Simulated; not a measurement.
# Ti2Cl2P2, LDA +U: a self-consistent calculation at fixed positions

Program: an electronic-structure code (development build), plane waves with its own PAW datasets. The cell is a known structure type with other elements put in, at an estimated volume. It was generated, and needn't be a real material.

## Input

Lengths are in Å, energies in eV and positions fractional. Keys for the starting density, mixing and convergence are left out.

```yaml
crystal:
  lattice:
    - [4.16040539, 0.0, 0.0]
    - [0.0, 8.71373906, 0.0]
    - [0.0, 0.0, 3.63430103]
  atoms:
    - { symbol: Ti, position: [0.25, 0.11568, 0.75], spin: 1.0 }
    - { symbol: Ti, position: [0.75, 0.88432, 0.25], spin: 1.0 }
    - { symbol: Cl, position: [0.25, 0.33003, 0.25] }
    - { symbol: Cl, position: [0.75, 0.66997, 0.75] }
    - { symbol: P, position: [0.25, 0.95168, 0.25] }
    - { symbol: P, position: [0.75, 0.04832, 0.75] }
kpoints:
  mp_grid: { grid: [4, 2, 5], shift: [0.0, 0.5, 0.0] }
magnetization:
  spin_polarized: true
scf:
  occupations: { method: fermi_dirac }
  lower_state_search: "off"
hamiltonian:
  pseudopotentials: { kind: paw }
  xc: lda
  hubbard:
    projectors: all-electron-ortho-atomic
    sites: [{ species: Ti, l: d, u: 4.4, j: 1.0 }]
basis:
  ecutwfc: 420
```

## Result

- Free energy: -8437.8019 eV per cell, -1406.3003 eV per atom (its zero depends on the PAW datasets)
- Energy extrapolated to zero smearing: -8437.7955 eV per cell
- Valence electrons: 48
- k-points at the start of the run: 9
- Spin: collinear, with every site's spin moment under 0.01 μB

Electrons near each atom are the smooth valence density's integral over a sphere (radii in Å: Ti 1.40, Cl 1.28, P 1.39). The spheres may overlap, only waves up to 11 Å⁻¹ are summed, and the values aren't ionic charges.

| Atom | Electrons |
|---|---|
| Ti 1 | 11.52 |
| Ti 2 | 11.52 |
| Cl 3 | 6.13 |
| Cl 4 | 6.13 |
| P 5 | 5.31 |
| P 6 | 5.31 |

Long-wave Fourier components of the smooth valence density, as its integral over the cell times exp(-iG·r), in electrons:

| h k l | d, Å | Re | Im |
|---|---|---|---|
| 0 1 0 | 8.714 | 18.8 | 0.00 |
| 0 2 0 | 4.357 | 2.07 | 0.00 |
| 1 1 0 | 3.754 | -17.3 | 0.00 |
| 1 -1 0 | 3.754 | 17.3 | 0.00 |
| 0 1 1 | 3.354 | 4.60 | 0.00 |
| 0 1 -1 | 3.354 | -4.60 | 0.00 |
| 1 2 0 | 3.009 | -6.52 | 0.00 |
| 1 -2 0 | 3.009 | 6.52 | 0.00 |
| 0 3 0 | 2.905 | 0.85 | 0.00 |
| 0 2 1 | 2.791 | 20.7 | 0.00 |
| 0 2 -1 | 2.791 | -20.7 | 0.00 |
| 1 0 1 | 2.737 | 4.35 | 0.00 |
| 1 0 -1 | 2.737 | -4.35 | 0.00 |
| 1 1 1 | 2.611 | 9.71 | 0.00 |

This state isn't known to be the ground state.
